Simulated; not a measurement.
# TaCOS, B3LYP: a self-consistent calculation at fixed positions

Program: an electronic-structure code (development build), plane waves with its own PAW datasets. The system is an isolated atom, molecule or cluster in a periodic box.

## Input

Lengths are in Å, energies in eV and positions fractional. Keys for the starting density, mixing and convergence are left out.

```yaml
crystal:
  lattice:
    - [10.655356, 0.0, 0.0]
    - [0.0, 12.347614, 0.0]
    - [0.0, 0.0, 8.736836]
  atoms:
    - { symbol: Ta, position: [0.588379074, 0.615787229, 0.530712315] }
    - { symbol: C, position: [0.611808582, 0.421519458, 0.505099512] }
    - { symbol: O, position: [0.615208594, 0.332055215, 0.494286539] }
    - { symbol: S, position: [0.384791406, 0.667944785, 0.469287685] }
kpoints:
  mp_grid: { grid: [1, 1, 1], shift: [0, 0, 0] }
magnetization:
  spin_polarized: false
scf:
  occupations: { method: fermi_dirac, width: 0.0897 }
hamiltonian:
  pseudopotentials: { kind: paw }
  xc: b3lyp
basis:
  ecutwfc: 420
```

## Result

- Free energy: -11667.1563 eV per cell, -2916.7891 eV per atom (its zero depends on the PAW datasets)
- Valence electrons: 29
- k-points at the start of the run: 1
- Spin: not polarised

Electrons near each atom are the smooth valence density's integral over a sphere (radii in Å: Ta 1.40, C 1.06, O 0.95, S 1.32). The spheres may overlap, only waves up to 11 Å⁻¹ are summed, and the values aren't ionic charges.

| Atom | Electrons |
|---|---|
| Ta 1 | 10.80 |
| C 2 | 4.93 |
| O 3 | 6.05 |
| S 4 | 5.17 |

Long-wave Fourier components of the smooth valence density, as its integral over the cell times exp(-iG·r), in electrons:

| h k l | d, Å | Re | Im |
|---|---|---|---|
| 0 1 0 | 12.348 | -18.2 | 6.39 |
| 1 0 0 | 10.655 | -21.9 | 8.64 |
| 0 0 1 | 8.737 | -26.2 | 1.01 |
| 1 1 0 | 8.067 | 17.5 | -11.6 |
| 1 -1 0 | 8.067 | 10.3 | -1.37 |
| 0 1 1 | 7.132 | 15.9 | -6.21 |
| 0 1 -1 | 7.132 | 17.1 | -4.12 |
| 1 0 1 | 6.756 | 18.2 | -9.05 |
| 1 0 -1 | 6.756 | 21.4 | -7.15 |
| 0 2 0 | 6.174 | -2.41 | -7.32 |
| 1 1 1 | 5.927 | -14.4 | 9.87 |
| 1 1 -1 | 5.927 | -17.6 | 10.6 |
| 1 -1 1 | 5.927 | -8.71 | 4.02 |
| 1 -1 -1 | 5.927 | -9.58 | -0.36 |

This state isn't known to be the ground state.
